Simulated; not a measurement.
# Se4As4, r2SCAN: a self-consistent calculation at fixed positions

Program: an electronic-structure code (development build), plane waves with its own PAW datasets. The cell is a known structure type with other elements put in, then strained and with its atoms displaced. It was generated, and needn't be a real material.

## Input

Lengths are in Å, energies in eV and positions fractional. Keys for the starting density, mixing and convergence are left out.

```yaml
crystal:
  lattice:
    - [11.335924, 0.010768, 0.002585]
    - [0.003812, 4.018877, -0.007828]
    - [0.001049, -0.008971, 4.61798]
  atoms:
    - { symbol: Se, position: [0.142741, 0.742786, 0.501595] }
    - { symbol: Se, position: [0.359689, 0.245663, 0.00559] }
    - { symbol: Se, position: [0.64972, 0.74382, 0.972049] }
    - { symbol: Se, position: [0.846242, 0.28174, 0.494942] }
    - { symbol: As, position: [0.369658, 0.716299, 0.579509] }
    - { symbol: As, position: [0.107992, 0.231271, 0.070173] }
    - { symbol: As, position: [0.890974, 0.760112, 0.886505] }
    - { symbol: As, position: [0.636234, 0.241322, 0.41483] }
kpoints:
  mp_grid: { grid: [2, 5, 4], shift: [0.5, 0.5, 0.0] }
magnetization:
  spin_polarized: false
scf:
  occupations: { method: fermi_dirac, width: 0.0892 }
  lower_state_search: "off"
hamiltonian:
  pseudopotentials: { kind: paw }
  xc: r2scan
total_charge: -2
basis:
  ecutwfc: 500
```

## Result

- Free energy: -41352.1528 eV per cell, -5169.0191 eV per atom (its zero depends on the PAW datasets)
- Energy extrapolated to zero smearing: -41352.0738 eV per cell
- Valence electrons: 126
- k-points at the start of the run: 20
- Spin: not polarised

Electrons near each atom are the smooth valence density's integral over a sphere (radii in Å: Se 1.40, As 1.40). The spheres may overlap, only waves up to 11 Å⁻¹ are summed, and the values aren't ionic charges.

| Atom | Electrons |
|---|---|
| Se 1 | 14.89 |
| Se 2 | 14.87 |
| Se 3 | 14.89 |
| Se 4 | 15.02 |
| As 5 | 13.77 |
| As 6 | 13.72 |
| As 7 | 13.76 |
| As 8 | 13.85 |

Long-wave Fourier components of the smooth valence density, as its integral over the cell times exp(-iG·r), in electrons:

| h k l | d, Å | Re | Im |
|---|---|---|---|
| 1 0 0 | 11.336 | 2.58 | 1.62 |
| 2 0 0 | 5.668 | -12.4 | -0.07 |
| 0 0 1 | 4.618 | -1.00 | 4.00 |
| 1 0 1 | 4.277 | -2.92 | -0.42 |
| 1 0 -1 | 4.276 | -0.71 | -2.34 |
| 0 1 0 | 4.019 | -2.93 | 0.02 |
| 1 1 0 | 3.790 | 3.62 | 0.85 |
| 1 -1 0 | 3.786 | -1.30 | -1.62 |
| 3 0 0 | 3.779 | 7.47 | -5.51 |
| 2 0 1 | 3.581 | -12.8 | -0.39 |
| 2 0 -1 | 3.579 | 26.3 | -1.26 |
| 2 1 0 | 3.281 | 4.00 | -3.42 |
| 2 -1 0 | 3.275 | -1.09 | -5.00 |
| 0 1 -1 | 3.038 | 28.8 | -0.49 |

This state isn't known to be the ground state.
